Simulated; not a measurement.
# Ni2Sb2Sr, PBEsol: a self-consistent calculation at fixed positions

Program: an electronic-structure code (development build), plane waves with its own PAW datasets. The cell is a known structure type with other elements put in, at an estimated volume. It was generated, and needn't be a real material.

## Input

Lengths are in Å, energies in eV and positions fractional. Keys for the starting density, mixing and convergence are left out.

```yaml
crystal:
  lattice:
    - [4.5014605, 0.0, 0.0]
    - [-2.25073025, 3.89837989, 0.0]
    - [0.0, 0.0, 7.49924088]
  atoms:
    - { symbol: Ni, position: [0.3333, 0.6667, 0.6286], spin: 2, spin_axis: [-0.0844, 0.56761, -0.81896] }
    - { symbol: Ni, position: [0.6667, 0.3333, 0.3714], spin: 2, spin_axis: [0.02126, -0.02123, 0.99955] }
    - { symbol: Sb, position: [0.3333, 0.6667, 0.2571] }
    - { symbol: Sb, position: [0.6667, 0.3333, 0.7429] }
    - { symbol: Sr, position: [0.0, 0.0, 0.0] }
kpoints:
  mp_grid: { grid: [5, 5, 3], shift: [0.0, 0.0, 0.5] }
magnetization:
  noncollinear: true
  spin_orbit: false
scf:
  occupations: { method: fermi_dirac, width: 0.0466 }
hamiltonian:
  pseudopotentials: { kind: paw }
  xc: pbesol
basis:
  ecutwfc: 420
```

## Result

- Free energy: -27918.7676 eV per cell, -5583.7535 eV per atom (its zero depends on the PAW datasets)
- Energy extrapolated to zero smearing: -27918.7463 eV per cell
- Valence electrons: 76
- k-points at the start of the run: 24
- Spin: spinor wavefunctions, with every site's spin moment under 0.01 μB

Electrons near each atom are the smooth valence density's integral over a sphere (radii in Å: Ni 1.38, Sb 1.40, Sr 1.40). The spheres may overlap, only waves up to 11 Å⁻¹ are summed, and the values aren't ionic charges.

| Atom | Electrons |
|---|---|
| Ni 1 | 17.23 |
| Ni 2 | 17.23 |
| Sb 3 | 13.12 |
| Sb 4 | 13.12 |
| Sr 5 | 8.09 |

Long-wave Fourier components of the smooth valence density, as the integral over the cell of the density times exp(-iG·r), in electrons:

| h k l | d, Å | Re | Im |
|---|---|---|---|
| 0 0 1 | 7.499 | -16.4 | 0.00 |
| 0 1 0 | 3.898 | -19.8 | 0.00 |
| 1 0 0 | 3.898 | -19.8 | 0.00 |
| 1 -1 0 | 3.898 | -19.8 | 0.00 |
| 0 0 2 | 3.750 | -16.4 | 0.00 |
| 0 1 1 | 3.459 | 14.7 | 0.00 |
| 0 1 -1 | 3.459 | 16.7 | 0.00 |
| 1 0 1 | 3.459 | 16.7 | 0.00 |
| 1 0 -1 | 3.459 | 14.7 | 0.00 |
| 1 -1 1 | 3.459 | 14.7 | 0.00 |
| 1 -1 -1 | 3.459 | 16.7 | 0.00 |
| 0 1 2 | 2.702 | 33.7 | 0.00 |
| 0 1 -2 | 2.702 | -8.31 | 0.00 |
| 1 0 2 | 2.702 | -8.31 | 0.00 |

This state isn't known to be the ground state.
